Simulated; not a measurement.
# C2H4F2Cl2, r2SCAN: a self-consistent calculation at fixed positions

Program: an electronic-structure code (development build), plane waves with its own PAW datasets. The cell is a crystal's, with a point defect. It was generated, and needn't be a real material.

## Input

Lengths are in Å, energies in eV and positions fractional. Keys for the starting density, mixing and convergence are left out.

```yaml
crystal:
  lattice:
    - [6.816543, -0.133628, 0.200929]
    - [-0.081898, 4.133671, -0.014411]
    - [-1.438264, 0.0144, 4.55541]
  atoms:
    - { symbol: C, position: [0.188107, 0.855547, 0.345143] }
    - { symbol: C, position: [0.798745, 0.343456, 0.622724] }
    - { symbol: H, position: [0.132563, 0.622065, 0.312163] }
    - { symbol: H, position: [0.840151, 0.124028, 0.693607] }
    - { symbol: F, position: [0.25429, 0.884081, 0.569441] }
    - { symbol: H, position: [0.720367, 0.39237, 0.430753] }
    - { symbol: Cl, position: [0.376856, 0.004923, 0.159987] }
    - { symbol: Cl, position: [0.653878, 0.474144, 0.823096] }
    - { symbol: F, position: [0.024657, 0.054291, 0.266809] }
    - { symbol: H, position: [0.995847, 0.537712, 0.761558] }
kpoints:
  mp_grid: { grid: [3, 4, 4], shift: [0.0, 0.0, 0.0] }
magnetization:
  spin_polarized: false
scf:
  occupations: { method: fermi_dirac }
  lower_state_search: "off"
hamiltonian:
  pseudopotentials: { kind: paw }
  xc: r2scan
basis:
  ecutwfc: 500
```

## Result

- Free energy: -4348.7427 eV per cell, -434.8743 eV per atom (its zero depends on the PAW datasets)
- Energy extrapolated to zero smearing: -4348.7427 eV per cell
- Valence electrons: 40
- k-points at the start of the run: 26
- Spin: not polarised

Electrons near each atom are the smooth valence density's integral over a sphere (radii in Å: C 1.06, H 0.66, F 0.96, Cl 1.28). The spheres may overlap, only waves up to 11 Å⁻¹ are summed, and the values aren't ionic charges.

| Atom | Electrons |
|---|---|
| C 1 | 6.94 |
| C 2 | 4.60 |
| H 3 | 1.00 |
| H 4 | 1.01 |
| F 5 | 7.33 |
| H 6 | 1.07 |
| Cl 7 | 6.34 |
| Cl 8 | 6.54 |
| F 9 | 6.88 |
| H 10 | 0.57 |

Long-wave Fourier components of the smooth valence density, as its integral over the cell times exp(-iG·r), in electrons:

| h k l | d, Å | Re | Im |
|---|---|---|---|
| 1 0 0 | 6.557 | 2.76 | -5.59 |
| 0 0 1 | 4.596 | -6.30 | -3.14 |
| 1 0 -1 | 4.364 | 4.99 | 9.45 |
| 0 1 0 | 4.131 | 9.02 | 0.41 |
| 1 -1 0 | 3.559 | -5.09 | -12.9 |
| 1 1 0 | 3.435 | 13.0 | -15.0 |
| 1 0 1 | 3.357 | -12.2 | -0.98 |
| 2 0 0 | 3.278 | -5.50 | -1.48 |
| 2 0 -1 | 3.098 | 5.83 | 8.52 |
| 0 1 -1 | 3.080 | -3.67 | 8.63 |
| 0 1 1 | 3.064 | -2.69 | -13.6 |
| 1 -1 -1 | 3.033 | 3.27 | 6.51 |
| 1 1 -1 | 2.969 | -7.24 | 3.20 |
| 1 -1 1 | 2.637 | 6.06 | -1.66 |

This state isn't known to be the ground state.
